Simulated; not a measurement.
# Se4BeNb2, a composed functional: a self-consistent calculation at fixed positions

Program: an electronic-structure code (development build), plane waves with its own PAW datasets. The cell is a known structure type with other elements put in, then strained and with its atoms displaced. It was generated, and needn't be a real material.

## Input

Lengths are in Å, energies in eV and positions fractional. Keys for the starting density, mixing and convergence are left out.

```yaml
crystal:
  lattice:
    - [-0.000332, 3.423839, 0.000821]
    - [3.909207, -1.711002, 5.404296]
    - [2.990754, -0.001586, -5.404607]
  atoms:
    - { symbol: Se, position: [0.637548, 0.275847, 0.976024] }
    - { symbol: Se, position: [0.363022, 0.729878, 0.022926] }
    - { symbol: Be, position: [0.953532, 0.966536, 0.957156] }
    - { symbol: Se, position: [0.865762, 0.806478, 0.53857] }
    - { symbol: Se, position: [0.034471, 0.198505, 0.452747] }
    - { symbol: Nb, position: [0.210501, 0.552417, 0.365909] }
    - { symbol: Nb, position: [0.796491, 0.519206, 0.697448] }
kpoints:
  mp_grid: { grid: [6, 3, 3], shift: [0.0, 0.0, 0.0] }
magnetization:
  spin_polarized: false
scf:
  occupations: { method: fermi_dirac, width: 0.0112 }
  lower_state_search: "off"
hamiltonian:
  pseudopotentials: { kind: paw }
  xc: { exchange: { pbe: 0.21, rpbe: 0.79 }, correlation: lyp }
basis:
  ecutwfc: 420
```

## Result

- Free energy: -31101.2755 eV per cell, -4443.0394 eV per atom (its zero depends on the PAW datasets)
- Energy extrapolated to zero smearing: -31101.2754 eV per cell
- Valence electrons: 92
- k-points at the start of the run: 28
- Spin: not polarised

Electrons near each atom are the smooth valence density's integral over a sphere (radii in Å: Se 1.40, Be 1.31, Nb 1.40). The spheres may overlap, only waves up to 11 Å⁻¹ are summed, and the values aren't ionic charges.

| Atom | Electrons |
|---|---|
| Se 1 | 15.05 |
| Se 2 | 15.29 |
| Be 3 | 1.64 |
| Se 4 | 15.65 |
| Se 5 | 15.18 |
| Nb 6 | 11.81 |
| Nb 7 | 11.73 |

Long-wave Fourier components of the smooth valence density, as its integral over the cell times exp(-iG·r), in electrons:

| h k l | d, Å | Re | Im |
|---|---|---|---|
| 0 1 0 | 6.037 | -14.2 | 4.96 |
| 0 0 1 | 5.591 | -8.46 | 1.85 |
| 0 1 -1 | 5.405 | -0.07 | -0.05 |
| 0 1 1 | 3.438 | -4.36 | -3.70 |
| 0 2 -1 | 3.309 | -3.85 | 0.96 |
| 1 0 0 | 3.294 | 8.54 | 6.26 |
| 1 -1 0 | 3.294 | -3.41 | 4.38 |
| 0 1 -2 | 3.086 | -5.52 | 1.80 |
| 0 2 0 | 3.019 | -25.6 | -4.42 |
| 1 0 -1 | 2.995 | -16.5 | -2.59 |
| 1 -1 1 | 2.993 | -9.38 | -4.25 |
| 0 0 2 | 2.795 | 32.6 | 3.70 |
| 1 -1 -1 | 2.704 | -39.5 | -8.67 |
| 1 0 1 | 2.704 | -45.1 | -3.71 |

This state isn't known to be the ground state.
